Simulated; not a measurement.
# Cu2La2Te2, PBE: a self-consistent calculation at fixed positions

Program: an electronic-structure code (development build), plane waves with its own PAW datasets. The cell is a known structure type with other elements put in, at an estimated volume. It was generated, and needn't be a real material.

## Input

Lengths are in Å, energies in eV and positions fractional. Keys for the starting density, mixing and convergence are left out.

```yaml
crystal:
  lattice:
    - [2.158037, 3.737826, 0.0]
    - [-2.158037, 3.737826, 0.0]
    - [0.0, 0.0, 9.628908]
  atoms:
    - { symbol: Cu, position: [0.3333, 0.3334, 0.75] }
    - { symbol: Cu, position: [0.6666, 0.6667, 0.25] }
    - { symbol: La, position: [0.0, 0.0, 0.0] }
    - { symbol: La, position: [0.0, 0.0, 0.5] }
    - { symbol: Te, position: [0.3333, 0.3334, 0.25] }
    - { symbol: Te, position: [0.6666, 0.6667, 0.75] }
kpoints:
  mp_grid: { grid: [5, 5, 2], shift: [0.0, 0.0, 0.5] }
magnetization:
  spin_polarized: false
scf:
  occupations: { method: fermi_dirac }
  lower_state_search: "off"
hamiltonian:
  pseudopotentials: { kind: paw }
  xc: pbe
basis:
  ecutwfc: 420
```

## Result

- Free energy: -39714.8636 eV per cell, -6619.1439 eV per atom (its zero depends on the PAW datasets)
- Energy extrapolated to zero smearing: -39714.8100 eV per cell
- Valence electrons: 92
- k-points at the start of the run: 9
- Spin: not polarised

Electrons near each atom are the smooth valence density's integral over a sphere (radii in Å: Cu 1.40, La 1.40, Te 1.40). The spheres may overlap, only waves up to 11 Å⁻¹ are summed, and the values aren't ionic charges.

| Atom | Electrons |
|---|---|
| Cu 1 | 18.73 |
| Cu 2 | 18.73 |
| La 3 | 8.17 |
| La 4 | 8.17 |
| Te 5 | 14.35 |
| Te 6 | 14.35 |

Long-wave Fourier components of the smooth valence density, as its integral over the cell times exp(-iG·r), in electrons:

| h k l | d, Å | Re | Im |
|---|---|---|---|
| 0 0 2 | 4.814 | -45.0 | 0.00 |
| 1 0 0 | 3.738 | -16.1 | -0.01 |
| 0 1 0 | 3.738 | -16.1 | 0.01 |
| 1 1 0 | 3.738 | -16.1 | 0.00 |
| 1 0 1 | 3.485 | 8.58 | 0.00 |
| 1 0 -1 | 3.485 | -8.58 | 0.00 |
| 0 1 1 | 3.485 | 8.58 | 0.00 |
| 0 1 -1 | 3.485 | -8.58 | 0.00 |
| 1 1 1 | 3.485 | -8.58 | 0.00 |
| 1 1 -1 | 3.485 | 8.58 | 0.00 |
| 0 1 2 | 2.953 | 31.4 | -0.01 |
| 0 1 -2 | 2.953 | 31.4 | -0.01 |
| 1 0 2 | 2.953 | 31.4 | 0.01 |
| 1 0 -2 | 2.953 | 31.4 | 0.01 |

This state isn't known to be the ground state.
